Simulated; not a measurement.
# Fe, r2SCAN0: a self-consistent calculation at fixed positions

Program: an electronic-structure code (development build), plane waves with its own PAW datasets. The cell is a known structure type with other elements put in, at an estimated volume. It was generated, and needn't be a real material.

## Input

Lengths are in Å, energies in eV and positions fractional. Keys for the starting density, mixing and convergence are left out.

```yaml
crystal:
  lattice:
    - [0.0, 1.799051, 1.799051]
    - [1.799051, 0.0, 1.799051]
    - [1.799051, 1.799051, 0.0]
  atoms:
    - { symbol: Fe, position: [0.0, 0.0, 0.0], spin: 4.0 }
kpoints:
  mp_grid: { grid: [8, 8, 8], shift: [0, 0, 0] }
magnetization:
  spin_polarized: true
scf:
  occupations: { method: gaussian, width: 0.0311 }
hamiltonian:
  pseudopotentials: { kind: paw }
  xc: r2scan0
basis:
  ecutwfc: 500
```

## Result

- Free energy: -4483.5559 eV per cell, -4483.5559 eV per atom (its zero depends on the PAW datasets)
- Energy extrapolated to zero smearing: -4483.5559 eV per cell
- Valence electrons: 16
- k-points at the start of the run: 29
- Spin: collinear
- Total spin moment of the cell: about 3.0 μB

Electrons near each atom are the smooth valence density's integral over a sphere (radii in Å: Fe 1.40). The spheres may overlap, only waves up to 11 Å⁻¹ are summed, and the values aren't ionic charges. The spin moments are the program's own, from other spheres that don't overlap.

| Atom | Electrons | Spin moment, μB |
|---|---|---|
| Fe 1 | 15.94 | 3.23 |

Long-wave Fourier components of the smooth valence density, as its integral over the cell times exp(-iG·r), in electrons:

| h k l | d, Å | Re | Im |
|---|---|---|---|
| 0 1 0 | 2.077 | 8.64 | 0.00 |
| 1 0 0 | 2.077 | 8.64 | 0.00 |
| 1 1 1 | 2.077 | 8.64 | 0.00 |
| 0 0 1 | 2.077 | 8.64 | 0.00 |
| 0 1 1 | 1.799 | 7.47 | 0.00 |
| 1 0 1 | 1.799 | 7.47 | 0.00 |
| 1 1 0 | 1.799 | 7.47 | 0.00 |
| 0 1 -1 | 1.272 | 4.54 | 0.00 |
| 1 0 -1 | 1.272 | 4.54 | 0.00 |
| 1 1 2 | 1.272 | 4.54 | 0.00 |
| 1 2 1 | 1.272 | 4.54 | 0.00 |
| 1 -1 0 | 1.272 | 4.54 | 0.00 |
| 2 1 1 | 1.272 | 4.54 | 0.00 |
| 0 2 1 | 1.085 | 3.11 | 0.00 |

This state isn't known to be the ground state.
